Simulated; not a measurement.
# Mo10B4Si2, PBEsol: a self-consistent calculation at fixed positions

Program: an electronic-structure code (development build), plane waves with its own PAW datasets. The cell matches entry 1510767 of the Crystallography Open Database, at 0.990 times its volume per atom.

## Input

Lengths are in Å, energies in eV and positions fractional. Keys for the starting density, mixing and convergence are left out.

```yaml
crystal:
  lattice:
    - [-2.99483461, 2.99483461, 5.50581158]
    - [2.99483461, -2.99483461, 5.50581158]
    - [2.99483461, 2.99483461, -5.50581158]
  atoms:
    - { symbol: Mo, position: [0.8041, 0.3041, 0.8306] }
    - { symbol: Mo, position: [0.3041, 0.4735, 0.5] }
    - { symbol: Mo, position: [0.4735, 0.9735, 0.1694] }
    - { symbol: Mo, position: [0.9735, 0.8041, 0.5] }
    - { symbol: Mo, position: [0.6959, 0.5265, 0.5] }
    - { symbol: Mo, position: [0.1959, 0.6959, 0.1694] }
    - { symbol: Mo, position: [0.0265, 0.1959, 0.5] }
    - { symbol: Mo, position: [0.5265, 0.0265, 0.8306] }
    - { symbol: Mo, position: [0.0, 0.0, 0.0] }
    - { symbol: Mo, position: [0.5, 0.5, 0.0] }
    - { symbol: B, position: [0.875, 0.375, 0.25] }
    - { symbol: B, position: [0.375, 0.125, 0.5] }
    - { symbol: B, position: [0.125, 0.625, 0.75] }
    - { symbol: B, position: [0.625, 0.875, 0.5] }
    - { symbol: Si, position: [0.25, 0.25, 0.0] }
    - { symbol: Si, position: [0.75, 0.75, 0.0] }
kpoints:
  mp_grid: { grid: [4, 4, 4], shift: [0.0, 0.0, 0.0] }
magnetization:
  spin_polarized: false
scf:
  occupations: { method: methfessel_paxton, width: 0.0207 }
  lower_state_search: "off"
hamiltonian:
  pseudopotentials: { kind: paw }
  xc: pbesol
basis:
  ecutwfc: 420
```

## Result

- Free energy: -50835.5906 eV per cell, -3177.2244 eV per atom (its zero depends on the PAW datasets)
- Energy extrapolated to zero smearing: -50835.5906 eV per cell
- Valence electrons: 160
- k-points at the start of the run: 13
- Spin: not polarised

Electrons near each atom are the smooth valence density's integral over a sphere (radii in Å: Mo 1.40, B 1.15, Si 1.40). The spheres may overlap, only waves up to 11 Å⁻¹ are summed, and the values aren't ionic charges.

| Atom | Electrons |
|---|---|
| Mo 1 | 12.96 |
| Mo 2 | 12.96 |
| Mo 3 | 12.96 |
| Mo 4 | 12.96 |
| Mo 5 | 12.96 |
| Mo 6 | 12.96 |
| Mo 7 | 12.96 |
| Mo 8 | 12.96 |
| Mo 9 | 13.21 |
| Mo 10 | 13.21 |
| B 11 | 3.16 |
| B 12 | 3.16 |
| B 13 | 3.16 |
| B 14 | 3.16 |
| Si 15 | 4.19 |
| Si 16 | 4.19 |

Long-wave Fourier components of the smooth valence density, as its integral over the cell times exp(-iG·r), in electrons:

| h k l | d, Å | Re | Im |
|---|---|---|---|
| 1 1 -1 | 5.506 | 11.1 | 0.00 |
| 0 0 1 | 4.235 | -0.40 | 0.00 |
| 1 -1 0 | 4.235 | -0.40 | 0.00 |
| 0 2 -1 | 3.357 | 14.2 | 0.00 |
| 1 1 0 | 3.357 | 14.2 | 0.00 |
| 1 1 -2 | 3.357 | 14.2 | 0.00 |
| 2 0 -1 | 3.357 | 14.2 | 0.00 |
| 1 -1 1 | 2.995 | -12.3 | 0.00 |
| 1 -1 -1 | 2.995 | -12.3 | 0.00 |
| 2 2 -2 | 2.753 | -32.2 | 0.00 |
| 0 2 0 | 2.631 | 16.2 | 0.00 |
| 0 2 -2 | 2.631 | 16.2 | 0.00 |
| 2 0 0 | 2.631 | 16.2 | 0.00 |
| 2 0 -2 | 2.631 | 16.2 | 0.00 |

This state isn't known to be the ground state.
